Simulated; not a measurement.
# Ti6CoC4, a composed functional: a self-consistent calculation at fixed positions

Program: an electronic-structure code (development build), plane waves with its own PAW datasets. The cell is a known structure type with other elements put in, at an estimated volume. It was generated, and needn't be a real material.

## Input

Lengths are in Å, energies in eV and positions fractional. Keys for the starting density, mixing and convergence are left out.

```yaml
crystal:
  lattice:
    - [3.09660776, 5.36347968, 0.0]
    - [-3.09660776, 5.36347968, 0.0]
    - [0.0, 0.0, 3.16735754]
  atoms:
    - { symbol: Ti, position: [0.5355, 0.929, 0.0] }
    - { symbol: Ti, position: [0.929, 0.5355, 0.0] }
    - { symbol: Ti, position: [0.5355, 0.5355, 0.0] }
    - { symbol: Ti, position: [0.1996, 0.6008, 0.5] }
    - { symbol: Ti, position: [0.6008, 0.1996, 0.5] }
    - { symbol: Ti, position: [0.1996, 0.1996, 0.5] }
    - { symbol: Co, position: [0.0, 0.0, 0.0] }
    - { symbol: C, position: [0.8151, 0.3698, 0.5] }
    - { symbol: C, position: [0.3698, 0.8151, 0.5] }
    - { symbol: C, position: [0.8151, 0.8151, 0.5] }
    - { symbol: C, position: [0.3333, 0.3334, 0.0] }
kpoints:
  mp_grid: { grid: [4, 4, 6], shift: [0.0, 0.0, 0.0] }
magnetization:
  spin_polarized: false
scf:
  occupations: { method: fermi_dirac }
  lower_state_search: "off"
hamiltonian:
  pseudopotentials: { kind: paw }
  xc: { exchange: r2scan, correlation: pbe }
basis:
  ecutwfc: 500
```

## Result

- Free energy: -21160.0066 eV per cell, -1923.6370 eV per atom (its zero depends on the PAW datasets)
- Energy extrapolated to zero smearing: -21159.8698 eV per cell
- Valence electrons: 105
- k-points at the start of the run: 28
- Spin: not polarised

Electrons near each atom are the smooth valence density's integral over a sphere (radii in Å: Ti 1.40, Co 1.39, C 1.06). The spheres may overlap, only waves up to 11 Å⁻¹ are summed, and the values aren't ionic charges.

| Atom | Electrons |
|---|---|
| Ti 1 | 12.03 |
| Ti 2 | 12.03 |
| Ti 3 | 12.03 |
| Ti 4 | 12.20 |
| Ti 5 | 12.20 |
| Ti 6 | 12.20 |
| Co 7 | 16.60 |
| C 8 | 4.00 |
| C 9 | 3.99 |
| C 10 | 3.99 |
| C 11 | 4.30 |

Long-wave Fourier components of the smooth valence density, as its integral over the cell times exp(-iG·r), in electrons:

| h k l | d, Å | Re | Im |
|---|---|---|---|
| 0 1 0 | 5.364 | 1.55 | -3.61 |
| 1 0 0 | 5.364 | 1.56 | -3.61 |
| 1 1 0 | 5.364 | 1.56 | 3.61 |
| 0 0 1 | 3.167 | 7.69 | 0.00 |
| 1 2 0 | 3.097 | 4.05 | 0.00 |
| 1 -1 0 | 3.097 | 4.05 | 0.00 |
| 2 1 0 | 3.097 | 4.05 | 0.00 |
| 0 1 1 | 2.727 | 4.82 | 10.5 |
| 0 1 -1 | 2.727 | 4.82 | 10.5 |
| 1 0 1 | 2.727 | 4.82 | 10.5 |
| 1 0 -1 | 2.727 | 4.82 | 10.5 |
| 1 1 1 | 2.727 | 4.82 | -10.5 |
| 1 1 -1 | 2.727 | 4.82 | -10.5 |
| 0 2 0 | 2.682 | 15.4 | -7.69 |

This state isn't known to be the ground state.
